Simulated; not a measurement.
# P4Mo4Co4, a composed functional: a self-consistent calculation at fixed positions

Program: an electronic-structure code (development build), plane waves with its own PAW datasets. The cell is a known structure type with other elements put in, at an estimated volume. It was generated, and needn't be a real material.

## Input

Lengths are in Å, energies in eV and positions fractional. Keys for the starting density, mixing and convergence are left out.

```yaml
crystal:
  lattice:
    - [5.944979, 0.0, 0.0]
    - [0.0, 3.795616, 0.0]
    - [0.0, 0.0, 6.839942]
  atoms:
    - { symbol: P, position: [0.7567, 0.25, 0.3823] }
    - { symbol: P, position: [0.7433, 0.75, 0.8823] }
    - { symbol: P, position: [0.2567, 0.25, 0.1177] }
    - { symbol: P, position: [0.2433, 0.75, 0.6177] }
    - { symbol: Mo, position: [0.0262, 0.25, 0.8295] }
    - { symbol: Mo, position: [0.4738, 0.75, 0.3295] }
    - { symbol: Mo, position: [0.5262, 0.25, 0.6705] }
    - { symbol: Mo, position: [0.9738, 0.75, 0.1705] }
    - { symbol: Co, position: [0.1418, 0.25, 0.4325] }
    - { symbol: Co, position: [0.3582, 0.75, 0.9325] }
    - { symbol: Co, position: [0.6418, 0.25, 0.0675] }
    - { symbol: Co, position: [0.8582, 0.75, 0.5675] }
kpoints:
  mp_grid: { grid: [3, 5, 3], shift: [0.5, 0.0, 0.0] }
magnetization:
  spin_polarized: false
scf:
  occupations: { method: gaussian, width: 0.0423 }
  lower_state_search: "off"
hamiltonian:
  pseudopotentials: { kind: paw }
  xc:
    exchange: { pbe: { weight: 1.0, kappa: 1.096, mu: 0.1819 } }
    correlation: pbe
basis:
  ecutwfc: 420
```

## Result

- Free energy: -43194.9774 eV per cell, -3599.5815 eV per atom (its zero depends on the PAW datasets)
- Energy extrapolated to zero smearing: -43194.9757 eV per cell
- Valence electrons: 144
- k-points at the start of the run: 12
- Spin: not polarised

Electrons near each atom are the smooth valence density's integral over a sphere (radii in Å: P 1.39, Mo 1.40, Co 1.39). The spheres may overlap, only waves up to 11 Å⁻¹ are summed, and the values aren't ionic charges.

| Atom | Electrons |
|---|---|
| P 1 | 5.24 |
| P 2 | 5.24 |
| P 3 | 5.24 |
| P 4 | 5.24 |
| Mo 5 | 12.72 |
| Mo 6 | 12.72 |
| Mo 7 | 12.72 |
| Mo 8 | 12.72 |
| Co 9 | 17.24 |
| Co 10 | 17.24 |
| Co 11 | 17.24 |
| Co 12 | 17.24 |

Long-wave Fourier components of the smooth valence density, as its integral over the cell times exp(-iG·r), in electrons:

| h k l | d, Å | Re | Im |
|---|---|---|---|
| 1 0 1 | 4.487 | -14.2 | 0.00 |
| 1 0 -1 | 4.487 | -14.2 | 0.00 |
| 0 0 2 | 3.420 | 17.6 | 0.00 |
| 0 1 1 | 3.319 | 2.22 | 0.00 |
| 0 1 -1 | 3.319 | -2.22 | 0.00 |
| 2 0 0 | 2.973 | 11.5 | 0.00 |
| 1 0 2 | 2.964 | 26.8 | 0.00 |
| 1 0 -2 | 2.964 | -26.8 | 0.00 |
| 1 1 1 | 2.898 | 27.9 | 0.00 |
| 1 1 -1 | 2.898 | 27.9 | 0.00 |
| 1 -1 1 | 2.898 | -27.9 | 0.00 |
| 1 -1 -1 | 2.898 | -27.9 | 0.00 |
| 2 0 1 | 2.726 | -11.2 | 0.00 |
| 2 0 -1 | 2.726 | 11.2 | 0.00 |

This state isn't known to be the ground state.
